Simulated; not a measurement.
# Sn4Ni4Sc4, PBE: a self-consistent calculation at fixed positions

Program: an electronic-structure code (development build), plane waves with its own PAW datasets. The cell matches entry 1522179 of the Crystallography Open Database, at 1.029 times its volume per atom.

## Input

Lengths are in Å, energies in eV and positions fractional. Keys for the starting density, mixing and convergence are left out.

```yaml
crystal:
  lattice:
    - [6.688982, 0.0, 0.0]
    - [0.0, 4.374846, 0.0]
    - [0.0, 0.0, 7.60878]
  atoms:
    - { symbol: Sn, position: [0.2161, 0.25, 0.592] }
    - { symbol: Sn, position: [0.2839, 0.75, 0.092] }
    - { symbol: Sn, position: [0.7161, 0.25, 0.908] }
    - { symbol: Sn, position: [0.7839, 0.75, 0.408] }
    - { symbol: Ni, position: [0.802, 0.25, 0.569] }
    - { symbol: Ni, position: [0.698, 0.75, 0.069] }
    - { symbol: Ni, position: [0.302, 0.25, 0.931] }
    - { symbol: Ni, position: [0.198, 0.75, 0.431] }
    - { symbol: Sc, position: [0.538, 0.25, 0.285] }
    - { symbol: Sc, position: [0.962, 0.75, 0.785] }
    - { symbol: Sc, position: [0.038, 0.25, 0.215] }
    - { symbol: Sc, position: [0.462, 0.75, 0.715] }
kpoints:
  mp_grid: { grid: [3, 4, 3], shift: [0.0, 0.0, 0.0] }
magnetization:
  spin_polarized: false
scf:
  occupations: { method: fermi_dirac }
  lower_state_search: "off"
hamiltonian:
  pseudopotentials: { kind: paw }
  xc: pbe
basis:
  ecutwfc: 420
```

## Result

- Free energy: -56006.0420 eV per cell, -4667.1702 eV per atom (its zero depends on the PAW datasets)
- Energy extrapolated to zero smearing: -56005.9321 eV per cell
- Valence electrons: 172
- k-points at the start of the run: 12
- Spin: not polarised

Electrons near each atom are the smooth valence density's integral over a sphere (radii in Å: Sn 1.40, Ni 1.38, Sc 1.40). The spheres may overlap, only waves up to 11 Å⁻¹ are summed, and the values aren't ionic charges.

| Atom | Electrons |
|---|---|
| Sn 1 | 12.53 |
| Sn 2 | 12.53 |
| Sn 3 | 12.53 |
| Sn 4 | 12.53 |
| Ni 5 | 17.71 |
| Ni 6 | 17.71 |
| Ni 7 | 17.71 |
| Ni 8 | 17.71 |
| Sc 9 | 9.50 |
| Sc 10 | 9.50 |
| Sc 11 | 9.50 |
| Sc 12 | 9.50 |

Long-wave Fourier components of the smooth valence density, as its integral over the cell times exp(-iG·r), in electrons:

| h k l | d, Å | Re | Im |
|---|---|---|---|
| 1 0 1 | 5.024 | -19.4 | 0.00 |
| 1 0 -1 | 5.024 | -19.4 | 0.00 |
| 0 0 2 | 3.804 | 27.5 | 0.00 |
| 0 1 1 | 3.793 | 17.3 | 0.00 |
| 0 1 -1 | 3.793 | -17.3 | 0.00 |
| 2 0 0 | 3.345 | -53.8 | 0.00 |
| 1 0 2 | 3.307 | 6.68 | 0.00 |
| 1 0 -2 | 3.307 | -6.68 | 0.00 |
| 1 1 1 | 3.299 | -21.5 | 0.00 |
| 1 1 -1 | 3.299 | -21.5 | 0.00 |
| 1 -1 1 | 3.299 | 21.5 | 0.00 |
| 1 -1 -1 | 3.299 | 21.5 | 0.00 |
| 2 0 1 | 3.062 | -18.2 | 0.00 |
| 2 0 -1 | 3.062 | 18.2 | 0.00 |

This state isn't known to be the ground state.
